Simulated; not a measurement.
# RbCrCl4, a composed functional: a self-consistent calculation at fixed positions

Program: an electronic-structure code (development build), plane waves with its own PAW datasets. The cell is a crystal's, with a point defect. It was generated, and needn't be a real material.

## Input

Lengths are in Å, energies in eV and positions fractional. Keys for the starting density, mixing and convergence are left out.

```yaml
crystal:
  lattice:
    - [-0.051179, 5.088507, 0.029883]
    - [5.016596, -0.051179, 0.109192]
    - [2.315278, 2.472843, -7.637508]
  atoms:
    - { symbol: Rb, position: [0.630313, 0.63957, 0.730496] }
    - { symbol: Cr, position: [0.992365, 0.995172, 0.00658], spin: 3.0 }
    - { symbol: Cl, position: [0.658798, 0.149699, 0.697133] }
    - { symbol: Cl, position: [0.156847, 0.661382, 0.689783] }
    - { symbol: Cl, position: [0.351807, 0.845652, 0.303432] }
    - { symbol: Cl, position: [0.842713, 0.349544, 0.306344] }
kpoints:
  mp_grid: { grid: [2, 2, 1], shift: [0, 0, 0] }
magnetization:
  spin_polarized: true
scf:
  occupations: { method: fermi_dirac }
hamiltonian:
  pseudopotentials: { kind: paw }
  xc:
    exchange: pbe
    correlation: pbe
    exx: { coeff: 0.144, omega: 0.296 }
basis:
  ecutwfc: 420
```

## Result

The hybrid ran on the mesh above. Its free energy and density were then corrected to a 4×4×3 mesh, by adding the change that a PBE run showed between the two meshes.

- Free energy: -10963.9807 eV per cell, -1827.3301 eV per atom (its zero depends on the PAW datasets)
- Valence electrons: 51
- k-points at the start of the run: 4
- Spin: collinear
- Total spin moment of the cell: about 3.1 μB

Electrons near each atom are the smooth valence density's integral over a sphere (radii in Å: Rb 1.40, Cr 1.40, Cl 1.28). The spheres may overlap, only waves up to 11 Å⁻¹ are summed, and the values aren't ionic charges. The spin moments are the program's own, from other spheres that don't overlap.

| Atom | Electrons | Spin moment, μB |
|---|---|---|
| Rb 1 | 7.76 | -0.10 |
| Cr 2 | 12.41 | 4.38 |
| Cl 3 | 6.22 | -0.31 |
| Cl 4 | 6.23 | -0.21 |
| Cl 5 | 5.98 | -0.46 |
| Cl 6 | 5.99 | -0.44 |

Long-wave Fourier components of the smooth valence density, as its integral over the cell times exp(-iG·r), in electrons:

| h k l | d, Å | Re | Im |
|---|---|---|---|
| 0 0 1 | 7.701 | 2.96 | 7.03 |
| 1 0 0 | 4.849 | 6.91 | 5.34 |
| 0 1 0 | 4.829 | 7.59 | 5.48 |
| 1 0 1 | 4.813 | 7.28 | -4.39 |
| 0 1 1 | 4.706 | 7.10 | -4.41 |
| 0 0 2 | 3.851 | -9.27 | -2.39 |
| 0 1 -1 | 3.667 | 14.8 | 3.06 |
| 1 0 -1 | 3.636 | 14.3 | 3.82 |
| 1 -1 0 | 3.608 | -2.02 | 0.58 |
| 1 0 2 | 3.591 | 14.5 | -3.67 |
| 1 1 1 | 3.534 | -1.91 | 0.72 |
| 0 1 2 | 3.511 | 14.3 | -3.69 |
| 1 -1 1 | 3.296 | 14.2 | 4.21 |
| 1 1 0 | 3.261 | 14.7 | -3.84 |

This state isn't known to be the ground state.
